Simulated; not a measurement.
# CrF6W, r2SCAN +U with spin-orbit coupling: a self-consistent calculation at fixed positions

Program: an electronic-structure code (development build), plane waves with its own PAW datasets. The cell is a known structure type with other elements put in, at an estimated volume. It was generated, and needn't be a real material.

## Input

Lengths are in Å, energies in eV and positions fractional. Keys for the starting density, mixing and convergence are left out.

```yaml
crystal:
  lattice:
    - [5.058851, 0.0, 0.0]
    - [-2.529426, 4.381098, 0.0]
    - [0.0, -2.920729, 4.353335]
  atoms:
    - { symbol: Cr, position: [0.0, 0.0, 0.0], spin: 3, spin_axis: [0.0, -0.55714, 0.83042] }
    - { symbol: F, position: [0.245, 0.9, 0.76] }
    - { symbol: F, position: [0.86, 0.105, 0.76] }
    - { symbol: F, position: [0.655, 0.515, 0.76] }
    - { symbol: F, position: [0.755, 0.1, 0.24] }
    - { symbol: F, position: [0.14, 0.895, 0.24] }
    - { symbol: F, position: [0.345, 0.485, 0.24] }
    - { symbol: W, position: [0.5, 0.0, 0.5], spin: -1, spin_axis: [0.0, -0.55714, 0.83042] }
kpoints:
  mp_grid: { grid: [4, 5, 4], shift: [0.0, 0.0, 0.0] }
magnetization:
  noncollinear: true
  spin_orbit: true
scf:
  occupations: { method: fermi_dirac }
hamiltonian:
  pseudopotentials: { kind: paw_fr }
  xc: r2scan
  hubbard:
    projectors: all-electron-ortho-atomic
    sites:
      - { species: Cr, l: d, u_eff: 1.31 }
      - { species: W, l: d, u_eff: 3.68 }
basis:
  ecutwfc: 500
```

## Result

- Free energy: -18613.2774 eV per cell, -2326.6597 eV per atom (its zero depends on the PAW datasets)
- Energy extrapolated to zero smearing: -18613.2774 eV per cell
- Valence electrons: 70
- k-points at the start of the run: 42
- Spin: spinor wavefunctions
- Total spin moment of the cell: about (0.0, 0.0, 0.0) μB

Electrons near each atom are the smooth valence density's integral over a sphere (radii in Å: Cr 1.40, F 0.96, W 1.40). The spheres may overlap, only waves up to 11 Å⁻¹ are summed, and the values aren't ionic charges. The spin moments are the program's own, under a smooth weight round each atom that overlaps its neighbours', so an atom can show some of a neighbour's spin and they needn't add up to the total.

| Atom | Electrons | Spin moment (x, y, z), μB |
|---|---|---|
| Cr 1 | 15.06 | 0.01, -1.38, 2.06 |
| F 2 | 6.87 | 0.00, 0.00, 0.00 |
| F 3 | 6.87 | 0.00, 0.00, 0.00 |
| F 4 | 6.87 | 0.00, 0.00, 0.00 |
| F 5 | 6.87 | 0.00, 0.00, 0.00 |
| F 6 | 6.87 | 0.00, 0.00, 0.00 |
| F 7 | 6.87 | 0.00, 0.00, 0.00 |
| W 8 | 13.22 | 0.00, 1.03, -1.53 |

Eigenvalues of the Hubbard occupation matrices (spin and orbital together):

- Cr 1 3d: 0.10 0.11 0.12 0.21 0.21 0.23 0.23 0.97 0.97 0.97
- W 8 5d: 0.10 0.10 0.11 0.21 0.21 0.23 0.23 0.97 0.97 0.97

Long-wave Fourier components of the smooth valence density, as its integral over the cell times exp(-iG·r), in electrons:

| h k l | d, Å | Re | Im |
|---|---|---|---|
| 0 0 1 | 4.353 | 3.56 | 0.00 |
| 0 1 -1 | 4.154 | 2.59 | 0.00 |
| 1 -1 0 | 4.154 | 2.59 | 0.00 |
| 1 0 0 | 4.154 | 2.59 | 0.00 |
| 0 1 0 | 3.638 | 26.1 | 0.00 |
| 1 -1 1 | 3.638 | 26.1 | 0.00 |
| 1 0 -1 | 3.638 | 26.1 | 0.00 |
| 1 -1 -1 | 2.618 | 8.68 | 0.00 |
| 1 0 1 | 2.618 | 8.68 | 0.00 |
| 0 1 -2 | 2.618 | 8.68 | 0.00 |
| 1 -2 1 | 2.529 | 1.19 | 0.00 |
| 1 1 -1 | 2.529 | 1.19 | 0.00 |
| 2 -1 0 | 2.529 | 1.20 | 0.00 |
| 0 1 1 | 2.244 | 2.11 | 0.00 |

This state isn't known to be the ground state.
